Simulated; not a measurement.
# Cu2Rb4O8, PBE: a self-consistent calculation at fixed positions

Program: an electronic-structure code (development build), plane waves with its own PAW datasets. The cell is a known structure type with other elements put in, at an estimated volume. It was generated, and needn't be a real material.

## Input

Lengths are in Å, energies in eV and positions fractional. Keys for the starting density, mixing and convergence are left out.

```yaml
crystal:
  lattice:
    - [0.0, 6.227155, 0.0]
    - [6.384004, -3.113578, 0.0]
    - [3.379325, 0.0, -7.040579]
  atoms:
    - { symbol: Cu, position: [0.174, 0.348, 0.773], spin: 1.0 }
    - { symbol: Cu, position: [0.826, 0.652, 0.227], spin: 1.0 }
    - { symbol: Rb, position: [0.515, 0.03, 0.763] }
    - { symbol: Rb, position: [0.485, 0.97, 0.237] }
    - { symbol: O, position: [0.336, 0.672, 0.623] }
    - { symbol: O, position: [0.664, 0.328, 0.377] }
    - { symbol: O, position: [0.084, 0.168, 0.649] }
    - { symbol: O, position: [0.916, 0.832, 0.351] }
    - { symbol: Rb, position: [0.848, 0.696, 0.731] }
    - { symbol: Rb, position: [0.152, 0.304, 0.269] }
    - { symbol: O, position: [0.38, 0.282, 0.926] }
    - { symbol: O, position: [0.098, 0.718, 0.074] }
    - { symbol: O, position: [0.62, 0.718, 0.074] }
    - { symbol: O, position: [0.902, 0.282, 0.926] }
kpoints:
  mp_grid: { grid: [4, 3, 3], shift: [0.0, 0.5, 0.0] }
magnetization:
  spin_polarized: true
scf:
  occupations: { method: fermi_dirac }
hamiltonian:
  pseudopotentials: { kind: paw }
  xc: pbe
basis:
  ecutwfc: 420
```

## Result

- Free energy: -30845.5307 eV per cell, -2203.2522 eV per atom (its zero depends on the PAW datasets)
- Energy extrapolated to zero smearing: -30845.3134 eV per cell
- Valence electrons: 122
- k-points at the start of the run: 19
- Spin: collinear
- Total spin moment of the cell: about 10.0 μB

Electrons near each atom are the smooth valence density's integral over a sphere (radii in Å: Cu 1.40, Rb 1.40, O 0.95). The spheres may overlap, only waves up to 11 Å⁻¹ are summed, and the values aren't ionic charges. The spin moments are the program's own, from other spheres that don't overlap.

| Atom | Electrons | Spin moment, μB |
|---|---|---|
| Cu 1 | 19.65 | 1.05 |
| Cu 2 | 19.65 | 1.05 |
| Rb 3 | 7.49 | 0.02 |
| Rb 4 | 7.49 | 0.02 |
| O 5 | 5.41 | 0.80 |
| O 6 | 5.41 | 0.80 |
| O 7 | 5.46 | 0.75 |
| O 8 | 5.46 | 0.75 |
| Rb 9 | 7.48 | 0.02 |
| Rb 10 | 7.48 | 0.02 |
| O 11 | 5.42 | 0.83 |
| O 12 | 5.42 | 0.83 |
| O 13 | 5.42 | 0.83 |
| O 14 | 5.42 | 0.83 |

Long-wave Fourier components of the smooth valence density, as its integral over the cell times exp(-iG·r), in electrons:

| h k l | d, Å | Re | Im |
|---|---|---|---|
| 0 0 1 | 7.041 | 10.1 | 0.00 |
| 0 1 1 | 5.872 | 23.6 | 0.00 |
| 0 1 0 | 5.755 | -15.1 | 0.00 |
| 1 -1 0 | 5.477 | 14.9 | 0.00 |
| 1 0 0 | 5.477 | 14.9 | 0.00 |
| 1 -1 -1 | 4.832 | 28.8 | 0.00 |
| 1 0 1 | 4.832 | 28.8 | 0.00 |
| 1 0 -1 | 3.947 | -28.7 | 0.00 |
| 1 -1 1 | 3.947 | -28.7 | 0.00 |
| 0 1 2 | 3.830 | 32.6 | 0.00 |
| 0 1 -1 | 3.734 | -31.2 | 0.00 |
| 0 0 2 | 3.520 | -39.8 | 0.00 |
| 1 -2 -1 | 3.495 | -13.1 | 0.00 |
| 1 1 1 | 3.495 | -13.1 | 0.00 |

This state isn't known to be the ground state.
